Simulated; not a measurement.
# Co4Pr4Al2, PBE +U: a self-consistent calculation at fixed positions

Program: an electronic-structure code (development build), plane waves with its own PAW datasets. The cell is disordered. It was generated, and needn't be a real material.

## Input

Lengths are in Å, energies in eV and positions fractional. Keys for the starting density, mixing and convergence are left out.

```yaml
crystal:
  lattice:
    - [5.765612, -0.783348, -1.097445]
    - [0.162466, 5.976217, -0.309724]
    - [-0.633555, 0.120927, 6.510169]
  atoms:
    - { symbol: Co, position: [0.039445, 0.010671, 0.340011] }
    - { symbol: Co, position: [0.748713, 0.620155, 0.404659] }
    - { symbol: Co, position: [0.280907, 0.079959, 0.064299] }
    - { symbol: Co, position: [0.245299, 0.181397, 0.701723] }
    - { symbol: Pr, position: [0.620059, 0.12713, 0.479114] }
    - { symbol: Pr, position: [0.234061, 0.558211, 0.439768] }
    - { symbol: Pr, position: [0.864221, 0.784835, 0.844748] }
    - { symbol: Pr, position: [0.392823, 0.602845, 0.993305] }
    - { symbol: Al, position: [0.972117, 0.296628, 0.884216] }
    - { symbol: Al, position: [0.704475, 0.264226, 0.092883] }
kpoints:
  mp_grid: { grid: [3, 3, 3], shift: [0.5, 0.0, 0.0] }
magnetization:
  spin_polarized: false
scf:
  occupations: { method: gaussian, width: 0.0175 }
hamiltonian:
  pseudopotentials: { kind: paw }
  xc: pbe
  hubbard:
    projectors: all-electron-ortho-atomic
    sites:
      - { species: Co, l: d, u_eff: 6.36 }
      - { species: Pr, l: f, u_eff: 7.07 }
basis:
  ecutwfc: 420
```

## Result

- Free energy: -49287.9301 eV per cell, -4928.7930 eV per atom (its zero depends on the PAW datasets)
- Energy extrapolated to zero smearing: -49287.9301 eV per cell
- Valence electrons: 126
- k-points at the start of the run: 14
- Spin: not polarised

Electrons near each atom are the smooth valence density's integral over a sphere (radii in Å: Co 1.39, Pr 1.40, Al 1.40). The spheres may overlap, only waves up to 11 Å⁻¹ are summed, and the values aren't ionic charges.

| Atom | Electrons |
|---|---|
| Co 1 | 16.32 |
| Co 2 | 16.40 |
| Co 3 | 16.72 |
| Co 4 | 16.56 |
| Pr 5 | 10.47 |
| Pr 6 | 10.37 |
| Pr 7 | 10.44 |
| Pr 8 | 10.57 |
| Al 9 | 2.42 |
| Al 10 | 2.19 |

Eigenvalues of the Hubbard occupation matrices (for one spin):

- Co 1 3d: 0.10 0.91 0.95 0.97 0.97
- Co 2 3d: 0.13 0.92 0.93 0.96 0.97
- Co 3 3d: 0.44 0.85 0.90 0.92 0.94
- Co 4 3d: 0.22 0.92 0.92 0.95 0.96
- Pr 5 4f: 0.00 0.00 0.01 0.01 0.01 0.01 0.99
- Pr 6 4f: 0.00 0.00 0.00 0.01 0.01 0.01 0.99
- Pr 7 4f: 0.00 0.00 0.00 0.01 0.01 0.01 0.99
- Pr 8 4f: 0.00 0.01 0.01 0.01 0.01 0.01 0.99

Long-wave Fourier components of the smooth valence density, as the integral over the cell of the density times exp(-iG·r), in electrons:

| h k l | d, Å | Re | Im |
|---|---|---|---|
| 0 0 1 | 6.265 | -12.0 | -9.26 |
| 0 1 0 | 5.946 | 15.4 | -3.78 |
| 1 0 0 | 5.647 | 6.30 | -18.6 |
| 1 0 -1 | 4.959 | -14.4 | -13.7 |
| 0 1 -1 | 4.461 | -1.93 | 2.75 |
| 1 -1 0 | 4.342 | 37.7 | -21.0 |
| 0 1 1 | 4.178 | 14.7 | -2.32 |
| 1 -1 -1 | 3.896 | 3.23 | -2.83 |
| 1 1 0 | 3.886 | -12.0 | -11.7 |
| 1 1 -1 | 3.727 | 8.32 | 10.8 |
| 1 0 1 | 3.701 | -0.63 | -21.6 |
| 1 -1 1 | 3.312 | -5.51 | -0.54 |
| 1 0 -2 | 3.148 | 9.14 | -13.7 |
| 0 0 2 | 3.132 | 11.4 | 18.5 |

A later search on this cell and these settings reached a state 1.1 meV per atom lower, so the state above isn't the ground state. Spin polarisation was switched off, and a magnetic state may lie much lower.
